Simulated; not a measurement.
# Tb2Pd2Si2, r2SCAN: a self-consistent calculation at fixed positions

Program: an electronic-structure code (development build), plane waves with its own PAW datasets. The cell is a known structure type with other elements put in, then strained and with its atoms displaced. It was generated, and needn't be a real material.

## Input

Lengths are in Å, energies in eV and positions fractional. Keys for the starting density, mixing and convergence are left out.

```yaml
crystal:
  lattice:
    - [4.274484, 0.021527, -0.030774]
    - [-2.1186, 3.711315, 0.018175]
    - [-0.058836, 0.006154, 8.069621]
  atoms:
    - { symbol: Tb, position: [0.014604, 0.994471, 0.00345] }
    - { symbol: Tb, position: [0.973803, 0.987049, 0.503565] }
    - { symbol: Pd, position: [0.321422, 0.710188, 0.248618] }
    - { symbol: Pd, position: [0.697189, 0.342542, 0.739337] }
    - { symbol: Si, position: [0.320468, 0.677787, 0.758431] }
    - { symbol: Si, position: [0.708252, 0.351691, 0.24068] }
kpoints:
  mp_grid: { grid: [5, 5, 3], shift: [0.5, 0.0, 0.0] }
magnetization:
  spin_polarized: true
scf:
  occupations: { method: fermi_dirac, width: 0.0852 }
hamiltonian:
  pseudopotentials: { kind: paw }
  xc: r2scan
basis:
  ecutwfc: 500
```

## Result

- Free energy: -35168.6909 eV per cell, -5861.4485 eV per atom (its zero depends on the PAW datasets)
- Energy extrapolated to zero smearing: -35168.6265 eV per cell
- Valence electrons: 82
- k-points at the start of the run: 38
- Spin: collinear
- Total spin moment of the cell: about 12.4 μB

Electrons near each atom are the smooth valence density's integral over a sphere (radii in Å: Tb 1.40, Pd 1.40, Si 1.40). The spheres may overlap, only waves up to 11 Å⁻¹ are summed, and the values aren't ionic charges. The spin moments are the program's own, from other spheres that don't overlap.

| Atom | Electrons | Spin moment, μB |
|---|---|---|
| Tb 1 | 16.61 | 6.00 |
| Tb 2 | 16.59 | 6.00 |
| Pd 3 | 17.53 | 0.04 |
| Pd 4 | 17.49 | 0.04 |
| Si 5 | 3.46 | 0.01 |
| Si 6 | 3.51 | 0.02 |

Long-wave Fourier components of the smooth valence density, as its integral over the cell times exp(-iG·r), in electrons:

| h k l | d, Å | Re | Im |
|---|---|---|---|
| 0 0 1 | 8.069 | -0.59 | -0.02 |
| 0 0 2 | 4.035 | -4.29 | -3.39 |
| 1 0 0 | 3.723 | 14.9 | 1.68 |
| 0 1 0 | 3.722 | 13.9 | 3.54 |
| 1 -1 0 | 3.691 | 5.50 | -2.58 |
| 1 0 -1 | 3.396 | 21.1 | -5.25 |
| 0 1 1 | 3.382 | 20.8 | -3.35 |
| 0 1 -1 | 3.378 | -20.0 | 3.85 |
| 1 -1 -1 | 3.373 | -15.6 | -3.86 |
| 1 0 1 | 3.365 | -20.5 | -2.95 |
| 1 -1 1 | 3.339 | 16.0 | 0.12 |
| 1 0 -2 | 2.752 | 28.4 | 0.72 |
| 1 -1 -2 | 2.741 | 38.1 | 1.00 |
| 0 1 2 | 2.738 | 29.4 | -0.44 |

This state isn't known to be the ground state. An open f shell has many self-consistent states, and a run often ends in a higher one.
